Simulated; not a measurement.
# NbCrF6, PBEsol +U: a self-consistent calculation at fixed positions

Program: an electronic-structure code (development build), plane waves with its own PAW datasets. The cell is strained, with displaced atoms. It was generated, and needn't be a real material.

## Input

Lengths are in Å, energies in eV and positions fractional. Keys for the starting density, mixing and convergence are left out.

```yaml
crystal:
  lattice:
    - [-0.008302, 5.578183, 0.001785]
    - [5.614154, -0.008302, -0.01385]
    - [2.813492, 2.783578, -4.271276]
  atoms:
    - { symbol: Nb, position: [0.046999, 0.017309, 0.960121], spin: 1.0 }
    - { symbol: Cr, position: [0.533042, 0.538997, 0.93556], spin: -3.0 }
    - { symbol: F, position: [0.265561, 0.284547, 0.954359] }
    - { symbol: F, position: [0.283008, 0.751485, 0.996333] }
    - { symbol: F, position: [0.729682, 0.750485, 0.023516] }
    - { symbol: F, position: [0.769791, 0.240223, 0.021672] }
    - { symbol: F, position: [0.247736, 0.188485, 0.558577] }
    - { symbol: F, position: [0.782725, 0.739551, 0.482773] }
kpoints:
  mp_grid: { grid: [4, 4, 4], shift: [0.0, 0.0, 0.0] }
magnetization:
  spin_polarized: true
scf:
  occupations: { method: cold, width: 0.0172 }
hamiltonian:
  pseudopotentials: { kind: paw }
  xc: pbesol
  hubbard:
    projectors: all-electron-ortho-atomic
    sites:
      - { species: Cr, l: d, u_eff: 6.92 }
      - { species: F, l: p, u_eff: 0.0 }
    v: [{ species: [Cr, F], l: [d, p], v: 1.5, r_cut: 2.226 }]
basis:
  ecutwfc: 420
```

## Result

- Free energy: -12648.9367 eV per cell, -1581.1171 eV per atom (its zero depends on the PAW datasets)
- Energy extrapolated to zero smearing: -12648.9367 eV per cell
- Valence electrons: 69
- k-points at the start of the run: 36
- Spin: collinear
- Total spin moment of the cell: about -3.0 μB

Electrons near each atom are the smooth valence density's integral over a sphere (radii in Å: Nb 1.40, Cr 1.40, F 0.96). The spheres may overlap, only waves up to 11 Å⁻¹ are summed, and the values aren't ionic charges. The spin moments are the program's own, from other spheres that don't overlap.

| Atom | Electrons | Spin moment, μB |
|---|---|---|
| Nb 1 | 12.27 | 0.33 |
| Cr 2 | 13.63 | -2.91 |
| F 3 | 6.79 | 0.03 |
| F 4 | 6.80 | 0.02 |
| F 5 | 6.73 | 0.02 |
| F 6 | 6.72 | 0.02 |
| F 7 | 6.82 | -0.02 |
| F 8 | 6.73 | -0.04 |

Long-wave Fourier components of the smooth valence density, as its integral over the cell times exp(-iG·r), in electrons:

| h k l | d, Å | Re | Im |
|---|---|---|---|
| 0 1 1 | 4.700 | -0.17 | -0.53 |
| 0 1 0 | 4.679 | -0.75 | 2.52 |
| 1 0 0 | 4.670 | -2.81 | -0.24 |
| 1 0 1 | 4.667 | 1.50 | -3.05 |
| 0 0 1 | 4.265 | 31.3 | 8.19 |
| 1 -1 0 | 3.963 | 30.6 | -1.13 |
| 1 1 1 | 3.951 | 30.9 | -3.86 |
| 1 -1 -1 | 2.909 | 3.89 | -2.02 |
| 1 1 2 | 2.903 | 4.42 | 2.07 |
| 1 -1 1 | 2.897 | 5.24 | 13.5 |
| 1 1 0 | 2.894 | 3.98 | -8.39 |
| 0 2 1 | 2.807 | 4.10 | 4.36 |
| 2 0 1 | 2.789 | 4.47 | -2.50 |
| 0 1 2 | 2.542 | -2.95 | -1.85 |

This state isn't known to be the ground state.
